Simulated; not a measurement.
# Au8In4Sr2, PBE: a self-consistent calculation at fixed positions

Program: an electronic-structure code (development build), plane waves with its own PAW datasets. The cell is a known structure type with other elements put in, then strained and with its atoms displaced. It was generated, and needn't be a real material.

## Input

Lengths are in Å, energies in eV and positions fractional. Keys for the starting density, mixing and convergence are left out.

```yaml
crystal:
  lattice:
    - [-4.301789, 4.320022, 4.172471]
    - [4.330438, -4.376533, 4.260676]
    - [4.387713, 4.462458, -4.231002]
  atoms:
    - { symbol: Au, position: [0.01952, 0.541312, 0.816498] }
    - { symbol: Au, position: [0.482063, 0.694728, 0.457342] }
    - { symbol: Au, position: [0.708483, 0.198364, 0.15779] }
    - { symbol: Au, position: [0.218716, 0.037322, 0.554386] }
    - { symbol: Au, position: [0.526291, 0.333983, 0.506354] }
    - { symbol: Au, position: [0.046085, 0.542758, 0.247636] }
    - { symbol: Au, position: [0.778776, 0.013803, 0.4597] }
    - { symbol: Au, position: [0.337955, 0.811054, 0.843835] }
    - { symbol: In, position: [0.652678, 0.156117, 0.77249] }
    - { symbol: In, position: [0.149998, 0.308778, 0.479702] }
    - { symbol: In, position: [0.375546, 0.863325, 0.231694] }
    - { symbol: In, position: [0.85356, 0.656244, 0.483123] }
    - { symbol: Sr, position: [0.216609, 0.215012, 0.019557] }
    - { symbol: Sr, position: [0.776591, 0.723743, 0.981915] }
kpoints:
  mp_grid: { grid: [3, 3, 3], shift: [0.5, 0.5, 0.0] }
magnetization:
  spin_polarized: false
scf:
  occupations: { method: fermi_dirac }
  lower_state_search: "off"
hamiltonian:
  pseudopotentials: { kind: paw }
  xc: pbe
basis:
  ecutwfc: 420
```

## Result

- Free energy: -134677.4539 eV per cell, -9619.8181 eV per atom (its zero depends on the PAW datasets)
- Energy extrapolated to zero smearing: -134677.3536 eV per cell
- Valence electrons: 224
- k-points at the start of the run: 14
- Spin: not polarised

Electrons near each atom are the smooth valence density's integral over a sphere (radii in Å: Au 1.40, In 1.40, Sr 1.40). The spheres may overlap, only waves up to 11 Å⁻¹ are summed, and the values aren't ionic charges.

| Atom | Electrons |
|---|---|
| Au 1 | 17.99 |
| Au 2 | 18.01 |
| Au 3 | 17.92 |
| Au 4 | 17.96 |
| Au 5 | 17.91 |
| Au 6 | 17.98 |
| Au 7 | 18.00 |
| Au 8 | 17.99 |
| In 9 | 11.51 |
| In 10 | 11.62 |
| In 11 | 11.71 |
| In 12 | 11.48 |
| Sr 13 | 7.98 |
| Sr 14 | 8.02 |

Long-wave Fourier components of the smooth valence density, as its integral over the cell times exp(-iG·r), in electrons:

| h k l | d, Å | Re | Im |
|---|---|---|---|
| 0 0 1 | 6.248 | -43.3 | -6.63 |
| 1 -1 0 | 6.126 | -45.7 | 0.81 |
| 0 1 -1 | 6.123 | -1.08 | 2.71 |
| 0 1 0 | 6.082 | 1.75 | 2.47 |
| 1 0 0 | 6.042 | -5.38 | -2.80 |
| 1 0 -1 | 6.040 | 1.50 | -0.25 |
| 1 -1 1 | 4.390 | -22.3 | -0.08 |
| 1 -1 -1 | 4.358 | -52.0 | -3.23 |
| 1 1 -1 | 4.216 | -11.1 | 1.72 |
| 0 1 -2 | 3.591 | 44.6 | 4.54 |
| 1 0 1 | 3.567 | 22.1 | -1.08 |
| 0 1 1 | 3.566 | -8.78 | 8.98 |
| 1 0 -2 | 3.565 | -19.5 | 3.31 |
| 1 -2 1 | 3.553 | -14.5 | -5.08 |

This state isn't known to be the ground state.
